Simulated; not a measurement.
# Yb2Ni2Sn2, PBE: a self-consistent calculation at fixed positions

Program: an electronic-structure code (development build), plane waves with its own PAW datasets. The cell is a known structure type with other elements put in, then strained and with its atoms displaced. It was generated, and needn't be a real material.

## Input

Lengths are in Å, energies in eV and positions fractional. Keys for the starting density, mixing and convergence are left out.

```yaml
crystal:
  lattice:
    - [2.247194, 3.996261, -0.001127]
    - [-2.311996, 4.033675, -0.000324]
    - [-0.001292, -0.001348, 7.663475]
  atoms:
    - { symbol: Yb, position: [0.985686, 0.067717, 0.234372] }
    - { symbol: Yb, position: [0.995915, 0.98227, 0.743749] }
    - { symbol: Ni, position: [0.353226, 0.309617, 0.087481] }
    - { symbol: Ni, position: [0.697385, 0.619217, 0.576871] }
    - { symbol: Sn, position: [0.365222, 0.315532, 0.536337] }
    - { symbol: Sn, position: [0.712965, 0.65196, 0.026726] }
kpoints:
  mp_grid: { grid: [5, 5, 3], shift: [0.0, 0.5, 0.0] }
magnetization:
  spin_polarized: false
scf:
  occupations: { method: fermi_dirac }
  lower_state_search: "off"
hamiltonian:
  pseudopotentials: { kind: paw }
  xc: pbe
basis:
  ecutwfc: 420
```

## Result

- Free energy: -51319.6846 eV per cell, -8553.2808 eV per atom (its zero depends on the PAW datasets)
- Energy extrapolated to zero smearing: -51319.5089 eV per cell
- Valence electrons: 112
- k-points at the start of the run: 38
- Spin: not polarised

Electrons near each atom are the smooth valence density's integral over a sphere (radii in Å: Yb 1.40, Ni 1.38, Sn 1.40). The spheres may overlap, only waves up to 11 Å⁻¹ are summed, and the values aren't ionic charges.

| Atom | Electrons |
|---|---|
| Yb 1 | 22.07 |
| Yb 2 | 22.03 |
| Ni 3 | 17.51 |
| Ni 4 | 17.48 |
| Sn 5 | 12.34 |
| Sn 6 | 12.37 |

Long-wave Fourier components of the smooth valence density, as its integral over the cell times exp(-iG·r), in electrons:

| h k l | d, Å | Re | Im |
|---|---|---|---|
| 0 0 1 | 7.663 | 0.90 | -0.16 |
| 1 1 0 | 4.015 | 11.5 | -3.00 |
| 0 1 0 | 3.992 | 9.36 | -10.6 |
| 1 0 0 | 3.937 | 14.5 | 6.70 |
| 0 0 2 | 3.832 | -3.29 | -38.6 |
| 1 1 -1 | 3.557 | -3.88 | 4.44 |
| 1 1 1 | 3.556 | -1.19 | 9.02 |
| 0 1 1 | 3.541 | -13.8 | -6.10 |
| 0 1 -1 | 3.541 | 22.1 | -4.93 |
| 1 0 -1 | 3.502 | 9.87 | -7.95 |
| 1 0 1 | 3.501 | -6.72 | -4.91 |
| 1 1 -2 | 2.772 | -44.0 | -7.35 |
| 1 1 2 | 2.771 | -43.2 | 11.3 |
| 0 1 2 | 2.765 | -49.5 | 14.6 |

This state isn't known to be the ground state.
